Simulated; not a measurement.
# SeS3Cs2Ni3, CAM-B3LYP: a self-consistent calculation at fixed positions

Program: an electronic-structure code (development build), plane waves with its own PAW datasets. The cell is a crystal's, with a point defect. It was generated, and needn't be a real material.

## Input

Lengths are in Å, energies in eV and positions fractional. Keys for the starting density, mixing and convergence are left out.

```yaml
crystal:
  lattice:
    - [3.032565, -0.006694, 5.192567]
    - [3.025401, -6.952988, 0.013789]
    - [3.095834, 0.041424, -5.228526]
  atoms:
    - { symbol: Se, position: [0.561279, 0.206406, 0.230222] }
    - { symbol: S, position: [0.21448, 0.221088, 0.55333] }
    - { symbol: S, position: [0.444146, 0.788571, 0.778817] }
    - { symbol: S, position: [0.762854, 0.79647, 0.447186] }
    - { symbol: Cs, position: [0.161544, 0.679709, 0.15155] }
    - { symbol: Cs, position: [0.839017, 0.330172, 0.841063] }
    - { symbol: Ni, position: [0.503753, 0.994821, 0.510442] }
    - { symbol: Ni, position: [0.990054, 0.997438, 0.515063] }
    - { symbol: Ni, position: [0.500482, 0.007176, 0.002483] }
kpoints:
  mp_grid: { grid: [2, 2, 2], shift: [0, 0, 0] }
magnetization:
  spin_polarized: false
scf:
  occupations: { method: fermi_dirac }
hamiltonian:
  pseudopotentials: { kind: paw }
  xc: cam_b3lyp
basis:
  ecutwfc: 420
```

## Result

The hybrid ran on the mesh above. Its free energy and density were then corrected to a 4×3×4 mesh, by adding the change that a BLYP run showed between the two meshes.

- Free energy: -37141.3455 eV per cell, -4126.8162 eV per atom (its zero depends on the PAW datasets)
- Valence electrons: 106
- k-points at the start of the run: 8
- Spin: not polarised

Electrons near each atom are the smooth valence density's integral over a sphere (radii in Å: Se 1.40, S 1.32, Cs 1.40, Ni 1.38). The spheres may overlap, only waves up to 11 Å⁻¹ are summed, and the values aren't ionic charges.

| Atom | Electrons |
|---|---|
| Se 1 | 15.37 |
| S 2 | 5.36 |
| S 3 | 5.42 |
| S 4 | 5.49 |
| Cs 5 | 6.70 |
| Cs 6 | 6.69 |
| Ni 7 | 17.97 |
| Ni 8 | 17.86 |
| Ni 9 | 17.81 |

Long-wave Fourier components of the smooth valence density, as its integral over the cell times exp(-iG·r), in electrons:

| h k l | d, Å | Re | Im |
|---|---|---|---|
| 0 1 0 | 6.970 | 52.1 | -9.04 |
| 1 0 -1 | 5.210 | -17.7 | -10.8 |
| 0 0 1 | 4.986 | -15.6 | -6.68 |
| 0 1 1 | 4.939 | -26.4 | -2.71 |
| 1 0 0 | 4.925 | -25.6 | 5.09 |
| 1 1 0 | 4.909 | -16.5 | 10.7 |
| 1 1 -1 | 4.191 | -29.7 | 1.19 |
| 1 -1 -1 | 4.155 | -15.5 | -10.3 |
| 0 1 -1 | 3.522 | -10.6 | -1.24 |
| 1 -1 0 | 3.490 | -24.8 | -5.18 |
| 0 2 0 | 3.485 | 19.9 | -3.67 |
| 1 2 0 | 3.472 | -10.9 | 4.30 |
| 0 2 1 | 3.472 | -25.2 | 5.62 |
| 1 1 1 | 3.064 | 11.7 | 0.28 |

This state isn't known to be the ground state.
